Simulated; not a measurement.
# CuFeF2, r2SCAN: a self-consistent calculation at fixed positions

Program: an electronic-structure code (development build), plane waves with its own PAW datasets. The cell is a known structure type with other elements put in, then strained and with its atoms displaced. It was generated, and needn't be a real material.

## Input

Lengths are in Å, energies in eV and positions fractional. Keys for the starting density, mixing and convergence are left out.

```yaml
crystal:
  lattice:
    - [0.835501, -3.017935, -0.054355]
    - [0.053049, 1.578867, -2.782725]
    - [5.703314, 3.034809, -0.057442]
  atoms:
    - { symbol: Cu, position: [0.090795, 0.047926, 0.003059], spin: 1.0 }
    - { symbol: Fe, position: [0.501825, 0.469684, 0.505222], spin: -4.0 }
    - { symbol: F, position: [0.075844, 0.826594, 0.327293] }
    - { symbol: F, position: [0.863208, 0.088035, 0.697714] }
kpoints:
  mp_grid: { grid: [6, 6, 3], shift: [0.5, 0.0, 0.0] }
magnetization:
  spin_polarized: true
scf:
  occupations: { method: fermi_dirac }
hamiltonian:
  pseudopotentials: { kind: paw }
  xc: r2scan
basis:
  ecutwfc: 500
```

## Result

- Free energy: -12735.0539 eV per cell, -3183.7635 eV per atom (its zero depends on the PAW datasets)
- Energy extrapolated to zero smearing: -12735.0243 eV per cell
- Valence electrons: 49
- k-points at the start of the run: 54
- Spin: collinear
- Total spin moment of the cell: about -3.6 μB

Electrons near each atom are the smooth valence density's integral over a sphere (radii in Å: Cu 1.40, Fe 1.40, F 0.96). The spheres may overlap, only waves up to 11 Å⁻¹ are summed, and the values aren't ionic charges. The spin moments are the program's own, from other spheres that don't overlap.

| Atom | Electrons | Spin moment, μB |
|---|---|---|
| Cu 1 | 18.38 | 0.02 |
| Fe 2 | 15.22 | -3.17 |
| F 3 | 6.75 | -0.06 |
| F 4 | 6.75 | -0.06 |

Long-wave Fourier components of the smooth valence density, as its integral over the cell times exp(-iG·r), in electrons:

| h k l | d, Å | Re | Im |
|---|---|---|---|
| 0 0 1 | 6.205 | -1.98 | 0.54 |
| 0 0 2 | 3.103 | 18.9 | -0.15 |
| 0 1 0 | 2.802 | 9.58 | -4.36 |
| 1 0 0 | 2.768 | 8.99 | -5.88 |
| 0 1 1 | 2.744 | 28.0 | -1.91 |
| 1 -1 -1 | 2.671 | 11.9 | -1.60 |
| 1 0 -1 | 2.646 | 24.7 | -6.26 |
| 1 -1 0 | 2.596 | 24.1 | -5.77 |
| 1 0 1 | 2.424 | 12.5 | -8.67 |
| 0 1 -1 | 2.398 | 13.9 | -4.44 |
| 1 -1 -2 | 2.332 | 14.8 | -4.83 |
| 0 1 2 | 2.293 | -6.63 | -6.42 |
| 1 0 -2 | 2.198 | -6.84 | -9.72 |
| 1 -1 1 | 2.189 | -5.45 | -0.05 |

This state isn't known to be the ground state.
